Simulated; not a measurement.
# F6SnCu, r2SCAN: a self-consistent calculation at fixed positions

Program: an electronic-structure code (development build), plane waves with its own PAW datasets. The cell matches entry 8103869 of the Crystallography Open Database, at 1.050 times its volume per atom.

## Input

Lengths are in Å, energies in eV and positions fractional. Keys for the starting density, mixing and convergence are left out.

```yaml
crystal:
  lattice:
    - [5.59274549, 0.0, 0.0]
    - [-2.30119677, 4.64999743, 0.0]
    - [-0.23517378, -3.11930476, 4.3387428]
  atoms:
    - { symbol: F, position: [0.748, 0.118, 0.871] }
    - { symbol: F, position: [0.252, 0.882, 0.129] }
    - { symbol: F, position: [0.737, 0.876, 0.266] }
    - { symbol: F, position: [0.263, 0.124, 0.734] }
    - { symbol: Sn, position: [0.5, 0.0, 0.5] }
    - { symbol: Cu, position: [0.0, 0.0, 0.0], spin: 1.0 }
    - { symbol: F, position: [0.25, 0.497, 0.364] }
    - { symbol: F, position: [0.75, 0.503, 0.636] }
kpoints:
  mp_grid: { grid: [4, 5, 4], shift: [0.0, 0.0, 0.0] }
magnetization:
  spin_polarized: true
scf:
  occupations: { method: tetrahedron }
hamiltonian:
  pseudopotentials: { kind: paw }
  xc: r2scan
basis:
  ecutwfc: 500
```

## Result

- Free energy: -17529.9339 eV per cell, -2191.2417 eV per atom (its zero depends on the PAW datasets)
- Valence electrons: 75
- k-points at the start of the run: 42
- Spin: collinear
- Total spin moment of the cell: about 1.0 μB

Electrons near each atom are the smooth valence density's integral over a sphere (radii in Å: F 0.96, Sn 1.40, Cu 1.40). The spheres may overlap, only waves up to 11 Å⁻¹ are summed, and the values aren't ionic charges. The spin moments are the program's own, from other spheres that don't overlap.

| Atom | Electrons | Spin moment, μB |
|---|---|---|
| F 1 | 6.76 | 0.04 |
| F 2 | 6.76 | 0.04 |
| F 3 | 6.75 | 0.01 |
| F 4 | 6.75 | 0.01 |
| Sn 5 | 12.71 | 0.00 |
| Cu 6 | 18.45 | 0.81 |
| F 7 | 6.75 | 0.04 |
| F 8 | 6.75 | 0.04 |

Long-wave Fourier components of the smooth valence density, as its integral over the cell times exp(-iG·r), in electrons:

| h k l | d, Å | Re | Im |
|---|---|---|---|
| 1 0 0 | 4.705 | 4.85 | 0.00 |
| 0 1 -1 | 4.385 | 5.06 | 0.00 |
| 0 0 1 | 4.339 | 5.27 | 0.00 |
| 1 -1 0 | 4.280 | 5.89 | 0.00 |
| 1 0 -1 | 3.937 | 31.1 | 0.00 |
| 0 1 0 | 3.776 | 30.3 | 0.00 |
| 1 -1 1 | 3.773 | 30.1 | 0.00 |
| 1 1 -1 | 2.838 | 18.2 | 0.00 |
| 2 -1 0 | 2.780 | 15.7 | 0.00 |
| 1 0 1 | 2.752 | 16.2 | 0.00 |
| 0 1 -2 | 2.672 | 9.10 | 0.00 |
| 1 -1 -1 | 2.624 | 5.08 | 0.00 |
| 1 -2 1 | 2.593 | 5.72 | 0.00 |
| 2 0 -1 | 2.453 | 8.31 | 0.00 |

This state isn't known to be the ground state.
